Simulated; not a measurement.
# FAs2La4, PBE: a self-consistent calculation at fixed positions

Program: an electronic-structure code (development build), plane waves with its own PAW datasets. The cell is a known structure type with other elements put in, at an estimated volume. It was generated, and needn't be a real material.

## Input

Lengths are in Å, energies in eV and positions fractional. Keys for the starting density, mixing and convergence are left out.

```yaml
crystal:
  lattice:
    - [0.0, 4.867267, 0.0]
    - [4.867267, 0.0, 0.0]
    - [2.433633, 2.433633, -8.223136]
  atoms:
    - { symbol: F, position: [0.5, 0.5, 0.0] }
    - { symbol: As, position: [0.1356, 0.1356, 0.7288] }
    - { symbol: As, position: [0.8644, 0.8644, 0.2712] }
    - { symbol: La, position: [0.3261, 0.3261, 0.3478] }
    - { symbol: La, position: [0.6739, 0.6739, 0.6522] }
    - { symbol: La, position: [0.5, 0.0, 0.0] }
    - { symbol: La, position: [0.0, 0.5, 0.0] }
kpoints:
  mp_grid: { grid: [4, 4, 3], shift: [0.5, 0.5, 0.0] }
magnetization:
  spin_polarized: false
scf:
  occupations: { method: fermi_dirac }
  lower_state_search: "off"
hamiltonian:
  pseudopotentials: { kind: paw }
  xc: pbe
basis:
  ecutwfc: 420
```

## Result

- Free energy: -35528.0367 eV per cell, -5075.4338 eV per atom (its zero depends on the PAW datasets)
- Energy extrapolated to zero smearing: -35527.8949 eV per cell
- Valence electrons: 81
- k-points at the start of the run: 16
- Spin: not polarised

Electrons near each atom are the smooth valence density's integral over a sphere (radii in Å: F 0.96, As 1.40, La 1.40). The spheres may overlap, only waves up to 11 Å⁻¹ are summed, and the values aren't ionic charges.

| Atom | Electrons |
|---|---|
| F 1 | 6.76 |
| As 2 | 13.98 |
| As 3 | 13.98 |
| La 4 | 8.17 |
| La 5 | 8.17 |
| La 6 | 8.37 |
| La 7 | 8.37 |

Long-wave Fourier components of the smooth valence density, as its integral over the cell times exp(-iG·r), in electrons:

| h k l | d, Å | Re | Im |
|---|---|---|---|
| 0 0 1 | 8.223 | 11.0 | 0.00 |
| 0 1 0 | 4.667 | 4.07 | 0.00 |
| 0 1 1 | 4.667 | 4.07 | 0.00 |
| 1 0 0 | 4.667 | 4.07 | 0.00 |
| 1 0 1 | 4.667 | 4.07 | 0.00 |
| 0 0 2 | 4.112 | -8.91 | 0.00 |
| 0 1 2 | 3.640 | -14.2 | 0.00 |
| 0 1 -1 | 3.640 | -14.2 | 0.00 |
| 1 0 2 | 3.640 | -14.2 | 0.00 |
| 1 0 -1 | 3.640 | -14.2 | 0.00 |
| 1 -1 0 | 3.442 | 27.5 | 0.00 |
| 1 1 1 | 3.442 | 27.5 | 0.00 |
| 1 -1 1 | 3.175 | -11.1 | 0.00 |
| 1 -1 -1 | 3.175 | -11.1 | 0.00 |

This state isn't known to be the ground state.
